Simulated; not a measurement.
# K2Ag2Sb2, PBE: a self-consistent calculation at fixed positions

Program: an electronic-structure code (development build), plane waves with its own PAW datasets. The cell is a known structure type with other elements put in, at an estimated volume. It was generated, and needn't be a real material.

## Input

Lengths are in Å, energies in eV and positions fractional. Keys for the starting density, mixing and convergence are left out.

```yaml
crystal:
  lattice:
    - [4.66867, 0.0, 0.0]
    - [-2.334335, 4.043192, 0.0]
    - [0.0, 0.0, 10.797585]
  atoms:
    - { symbol: K, position: [0.0, 0.0, 0.0] }
    - { symbol: K, position: [0.0, 0.0, 0.5] }
    - { symbol: Ag, position: [0.3333, 0.6667, 0.75] }
    - { symbol: Ag, position: [0.6666, 0.3333, 0.25] }
    - { symbol: Sb, position: [0.3333, 0.6667, 0.25] }
    - { symbol: Sb, position: [0.6666, 0.3333, 0.75] }
kpoints:
  mp_grid: { grid: [5, 5, 2], shift: [0.0, 0.0, 0.5] }
magnetization:
  spin_polarized: false
scf:
  occupations: { method: fermi_dirac }
  lower_state_search: "off"
hamiltonian:
  pseudopotentials: { kind: paw }
  xc: pbe
basis:
  ecutwfc: 420
```

## Result

- Free energy: -31227.1194 eV per cell, -5204.5199 eV per atom (its zero depends on the PAW datasets)
- Energy extrapolated to zero smearing: -31227.0482 eV per cell
- Valence electrons: 86
- k-points at the start of the run: 9
- Spin: not polarised

Electrons near each atom are the smooth valence density's integral over a sphere (radii in Å: K 1.40, Ag 1.40, Sb 1.40). The spheres may overlap, only waves up to 11 Å⁻¹ are summed, and the values aren't ionic charges.

| Atom | Electrons |
|---|---|
| K 1 | 7.81 |
| K 2 | 7.81 |
| Ag 3 | 18.11 |
| Ag 4 | 18.11 |
| Sb 5 | 13.12 |
| Sb 6 | 13.12 |

Long-wave Fourier components of the smooth valence density, as its integral over the cell times exp(-iG·r), in electrons:

| h k l | d, Å | Re | Im |
|---|---|---|---|
| 0 0 2 | 5.399 | -43.8 | 0.00 |
| 0 1 0 | 4.043 | -13.4 | 0.00 |
| 1 0 0 | 4.043 | -13.4 | -0.01 |
| 1 -1 0 | 4.043 | -13.4 | -0.01 |
| 0 1 1 | 3.786 | -6.93 | 0.00 |
| 0 1 -1 | 3.786 | 6.93 | 0.00 |
| 1 0 1 | 3.786 | 6.93 | 0.00 |
| 1 0 -1 | 3.786 | -6.93 | 0.00 |
| 1 -1 1 | 3.786 | -6.93 | 0.00 |
| 1 -1 -1 | 3.786 | 6.93 | 0.00 |
| 0 1 2 | 3.236 | 33.4 | 0.00 |
| 0 1 -2 | 3.236 | 33.4 | 0.00 |
| 1 0 2 | 3.236 | 33.4 | 0.01 |
| 1 0 -2 | 3.236 | 33.4 | 0.01 |

This state isn't known to be the ground state.
